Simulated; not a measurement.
# Fe2CdB2, a composed functional: a self-consistent calculation at fixed positions

Program: an electronic-structure code (development build), plane waves with its own PAW datasets. The cell is a known structure type with other elements put in, then strained and with its atoms displaced. It was generated, and needn't be a real material.

## Input

Lengths are in Å, energies in eV and positions fractional. Keys for the starting density, mixing and convergence are left out.

```yaml
crystal:
  lattice:
    - [3.062182, -0.00457, 0.018437]
    - [1.539693, -5.659281, 0.014294]
    - [-0.018025, 0.002636, -2.962259]
  atoms:
    - { symbol: Fe, position: [0.127722, 0.715453, 0.02157] }
    - { symbol: Fe, position: [0.970103, 0.267616, 0.943062] }
    - { symbol: Cd, position: [0.465369, 0.015887, 0.485083] }
    - { symbol: B, position: [0.6238, 0.629739, 0.481211] }
    - { symbol: B, position: [0.264288, 0.420878, 0.564686] }
kpoints:
  mp_grid: { grid: [6, 3, 6], shift: [0.0, 0.0, 0.5] }
magnetization:
  spin_polarized: false
scf:
  occupations: { method: fermi_dirac }
  lower_state_search: "off"
hamiltonian:
  pseudopotentials: { kind: paw }
  xc:
    exchange: { pbe: { weight: 1.0, kappa: 1.238, mu: 0.2272 } }
    correlation: { pbe: { weight: 1.0, beta: 0.0388 } }
basis:
  ecutwfc: 420
```

## Result

- Free energy: -17579.3325 eV per cell, -3515.8665 eV per atom (its zero depends on the PAW datasets)
- Energy extrapolated to zero smearing: -17579.2562 eV per cell
- Valence electrons: 58
- k-points at the start of the run: 54
- Spin: not polarised

Electrons near each atom are the smooth valence density's integral over a sphere (radii in Å: Fe 1.40, Cd 1.40, B 1.15). The spheres may overlap, only waves up to 11 Å⁻¹ are summed, and the values aren't ionic charges.

| Atom | Electrons |
|---|---|
| Fe 1 | 16.24 |
| Fe 2 | 16.35 |
| Cd 3 | 19.44 |
| B 4 | 3.06 |
| B 5 | 3.21 |

Long-wave Fourier components of the smooth valence density, as its integral over the cell times exp(-iG·r), in electrons:

| h k l | d, Å | Re | Im |
|---|---|---|---|
| 0 1 0 | 5.657 | 9.08 | -1.42 |
| 0 0 1 | 2.962 | 6.19 | 1.63 |
| 1 1 0 | 2.958 | -6.68 | -3.59 |
| 1 0 0 | 2.953 | 5.04 | -9.46 |
| 0 2 0 | 2.829 | -7.63 | -5.00 |
| 0 1 -1 | 2.626 | -19.2 | 2.84 |
| 0 1 1 | 2.622 | -8.46 | -0.25 |
| 1 2 0 | 2.381 | -28.8 | 3.79 |
| 1 -1 0 | 2.374 | -20.4 | 1.64 |
| 1 1 -1 | 2.106 | 11.7 | -0.05 |
| 1 0 -1 | 2.103 | 25.4 | -5.70 |
| 1 1 1 | 2.080 | 18.8 | 0.61 |
| 1 0 1 | 2.080 | 22.5 | 0.66 |
| 0 2 -1 | 2.047 | -23.4 | 2.79 |

This state isn't known to be the ground state.
